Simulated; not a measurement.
# Ge4N4Se4, r2SCAN: a self-consistent calculation at fixed positions

Program: an electronic-structure code (development build), plane waves with its own PAW datasets. The cell is a known structure type with other elements put in, then strained and with its atoms displaced. It was generated, and needn't be a real material.

## Input

Lengths are in Å, energies in eV and positions fractional. Keys for the starting density, mixing and convergence are left out.

```yaml
crystal:
  lattice:
    - [5.713494, 0.058188, 0.051166]
    - [0.058739, 5.840771, -0.076366]
    - [0.05097, -0.07536, 5.74797]
  atoms:
    - { symbol: Ge, position: [0.406239, 0.129661, 0.647007] }
    - { symbol: Ge, position: [0.575009, 0.897256, 0.107317] }
    - { symbol: Ge, position: [0.132221, 0.116644, 0.126914] }
    - { symbol: Ge, position: [0.922567, 0.810603, 0.581054] }
    - { symbol: "N", position: [0.971896, 0.779548, 0.968089] }
    - { symbol: "N", position: [0.990083, 0.248554, 0.529342] }
    - { symbol: "N", position: [0.492788, 0.729528, 0.462252] }
    - { symbol: "N", position: [0.47358, 0.256314, 0.997409] }
    - { symbol: Se, position: [0.596774, 0.34539, 0.420402] }
    - { symbol: Se, position: [0.374865, 0.616331, 0.918887] }
    - { symbol: Se, position: [0.878841, 0.386159, 0.894354] }
    - { symbol: Se, position: [0.109475, 0.600898, 0.365007] }
kpoints:
  mp_grid: { grid: [3, 3, 3], shift: [0.5, 0.0, 0.5] }
magnetization:
  spin_polarized: false
scf:
  occupations: { method: cold, width: 0.0277 }
  lower_state_search: "off"
hamiltonian:
  pseudopotentials: { kind: paw }
  xc: r2scan
basis:
  ecutwfc: 500
```

## Result

- Free energy: -40645.5922 eV per cell, -3387.1327 eV per atom (its zero depends on the PAW datasets)
- Energy extrapolated to zero smearing: -40645.5924 eV per cell
- Valence electrons: 140
- k-points at the start of the run: 14
- Spin: not polarised

Electrons near each atom are the smooth valence density's integral over a sphere (radii in Å: Ge 1.40, N 1.02, Se 1.40). The spheres may overlap, only waves up to 11 Å⁻¹ are summed, and the values aren't ionic charges.

| Atom | Electrons |
|---|---|
| Ge 1 | 13.01 |
| Ge 2 | 12.86 |
| Ge 3 | 12.69 |
| Ge 4 | 13.16 |
| N 5 | 4.46 |
| N 6 | 4.40 |
| N 7 | 4.40 |
| N 8 | 4.60 |
| Se 9 | 15.15 |
| Se 10 | 15.01 |
| Se 11 | 14.85 |
| Se 12 | 15.34 |

Long-wave Fourier components of the smooth valence density, as its integral over the cell times exp(-iG·r), in electrons:

| h k l | d, Å | Re | Im |
|---|---|---|---|
| 0 1 0 | 5.838 | -8.45 | -1.53 |
| 0 0 1 | 5.746 | 1.83 | -1.71 |
| 1 0 0 | 5.712 | -2.48 | -5.61 |
| 0 1 -1 | 4.151 | -0.06 | 3.44 |
| 1 1 0 | 4.126 | -2.05 | 5.52 |
| 1 0 1 | 4.088 | -7.64 | -5.08 |
| 0 1 1 | 4.042 | 5.51 | -1.57 |
| 1 -1 0 | 4.042 | -9.59 | -8.79 |
| 1 0 -1 | 4.014 | 0.54 | -4.08 |
| 1 1 -1 | 3.360 | -1.63 | -23.8 |
| 1 -1 1 | 3.355 | 5.53 | 24.0 |
| 1 1 1 | 3.342 | 0.68 | -24.5 |
| 1 -1 -1 | 3.258 | -7.67 | 23.5 |
| 0 2 0 | 2.919 | -14.6 | -3.10 |

This state isn't known to be the ground state.
